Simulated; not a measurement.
# Ba3F6, r2SCAN: a self-consistent calculation at fixed positions

Program: an electronic-structure code (development build), plane waves with its own PAW datasets. The cell is a slab in vacuum. It was generated, and needn't be a real material.

## Input

Lengths are in Å, energies in eV and positions fractional. Keys for the starting density, mixing and convergence are left out.

```yaml
crystal:
  lattice:
    - [4.365754, 0.0, 0.0]
    - [2.29951, -3.720644, 0.0]
    - [0.0, 0.0, 26.73377668]
  atoms:
    - { symbol: Ba, position: [0.260758, 0.29626, 0.42737313] }
    - { symbol: Ba, position: [0.555688, 0.67858, 0.56711493] }
    - { symbol: Ba, position: [0.970545, 0.883074, 0.68205016] }
    - { symbol: F, position: [0.323115, 0.278889, 0.31794984] }
    - { symbol: F, position: [0.556301, 0.676651, 0.46328705] }
    - { symbol: F, position: [0.939382, 0.936587, 0.59365656] }
    - { symbol: F, position: [0.939025, 0.917836, 0.3991842] }
    - { symbol: F, position: [0.261802, 0.325579, 0.5243514] }
    - { symbol: F, position: [0.566644, 0.689026, 0.6656549] }
kpoints:
  mp_grid: { grid: [5, 5, 1], shift: [0.5, 0.0, 0.0] }
magnetization:
  spin_polarized: false
scf:
  occupations: { method: fermi_dirac }
  lower_state_search: "off"
hamiltonian:
  pseudopotentials: { kind: paw }
  xc: r2scan
efield:
  axis: 3
  dipole_correction: true
basis:
  ecutwfc: 500
```

## Result

- Free energy: -22762.9135 eV per cell, -2529.2126 eV per atom (its zero depends on the PAW datasets)
- Energy extrapolated to zero smearing: -22762.7686 eV per cell
- Valence electrons: 72
- k-points at the start of the run: 13
- Spin: not polarised

Electrons near each atom are the smooth valence density's integral over a sphere (radii in Å: Ba 1.40, F 0.96). The spheres may overlap, only waves up to 11 Å⁻¹ are summed, and the values aren't ionic charges.

| Atom | Electrons |
|---|---|
| Ba 1 | 7.38 |
| Ba 2 | 7.38 |
| Ba 3 | 7.46 |
| F 4 | 6.38 |
| F 5 | 6.73 |
| F 6 | 6.78 |
| F 7 | 6.70 |
| F 8 | 6.72 |
| F 9 | 6.79 |

Long-wave Fourier components of the smooth valence density, as its integral over the cell times exp(-iG·r), in electrons:

| h k l | d, Å | Re | Im |
|---|---|---|---|
| 0 0 1 | 26.734 | -53.4 | 7.37 |
| 0 0 2 | 13.367 | 15.4 | -6.08 |
| 0 0 3 | 8.911 | 9.31 | -1.73 |
| 0 0 4 | 6.683 | -8.85 | 7.17 |
| 0 0 5 | 5.347 | -0.93 | -5.39 |
| 0 0 6 | 4.456 | 0.49 | -0.74 |
| 0 0 7 | 3.819 | 10.7 | 5.33 |
| 1 1 0 | 3.817 | -2.63 | 4.41 |
| 1 1 1 | 3.778 | 8.74 | 6.41 |
| 1 1 -1 | 3.778 | -3.92 | -9.96 |
| 0 1 0 | 3.721 | 2.13 | 8.14 |
| 1 0 0 | 3.714 | -3.22 | -4.57 |
| 0 1 1 | 3.685 | -14.4 | -3.87 |
| 0 1 -1 | 3.685 | 13.9 | -7.99 |

This state isn't known to be the ground state.
